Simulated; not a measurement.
# Zr, PBE: a self-consistent calculation at fixed positions

Program: an electronic-structure code (development build), plane waves with its own PAW datasets. The system is an isolated atom, molecule or cluster in a periodic box.

## Input

Lengths are in Å, energies in eV and positions fractional. Keys for the starting density, mixing and convergence are left out.

```yaml
crystal:
  lattice:
    - [5.649387, 0.0, 0.0]
    - [0.0, 7.503991, 0.0]
    - [0.0, 0.0, 5.893676]
  atoms:
    - { symbol: Zr, position: [0.820349, 0.282966, 0.195545] }
kpoints:
  mp_grid: { grid: [1, 1, 1], shift: [0.0, 0.0, 0.0] }
magnetization:
  spin_polarized: false
scf:
  occupations: { method: fermi_dirac }
  lower_state_search: "off"
hamiltonian:
  pseudopotentials: { kind: paw }
  xc: pbe
basis:
  ecutwfc: 420
```

## Result

- Free energy: -4178.2789 eV per cell, -4178.2789 eV per atom (its zero depends on the PAW datasets)
- Energy extrapolated to zero smearing: -4178.0996 eV per cell
- Valence electrons: 12
- k-points at the start of the run: 1
- Spin: not polarised

Electrons near each atom are the smooth valence density's integral over a sphere (radii in Å: Zr 1.40). The spheres may overlap, only waves up to 11 Å⁻¹ are summed, and the values aren't ionic charges.

| Atom | Electrons |
|---|---|
| Zr 1 | 9.60 |

Long-wave Fourier components of the smooth valence density, as its integral over the cell times exp(-iG·r), in electrons:

| h k l | d, Å | Re | Im |
|---|---|---|---|
| 0 1 0 | 7.504 | -2.12 | -10.1 |
| 0 0 1 | 5.894 | 3.13 | -8.77 |
| 1 0 0 | 5.649 | 3.89 | 8.23 |
| 0 1 1 | 4.635 | -8.21 | -1.12 |
| 0 1 -1 | 4.635 | 7.07 | -4.33 |
| 1 1 0 | 4.513 | 6.47 | -4.91 |
| 1 -1 0 | 4.513 | -7.90 | 1.89 |
| 1 0 1 | 4.078 | 7.50 | -0.75 |
| 1 0 -1 | 4.078 | -5.33 | 5.32 |
| 0 2 0 | 3.752 | -6.76 | 2.97 |
| 1 1 1 | 3.583 | -2.07 | -6.51 |
| 1 1 -1 | 3.583 | 5.72 | 3.74 |
| 1 -1 1 | 3.583 | -0.73 | 6.79 |
| 1 -1 -1 | 3.583 | -3.73 | -5.73 |

This state isn't known to be the ground state.
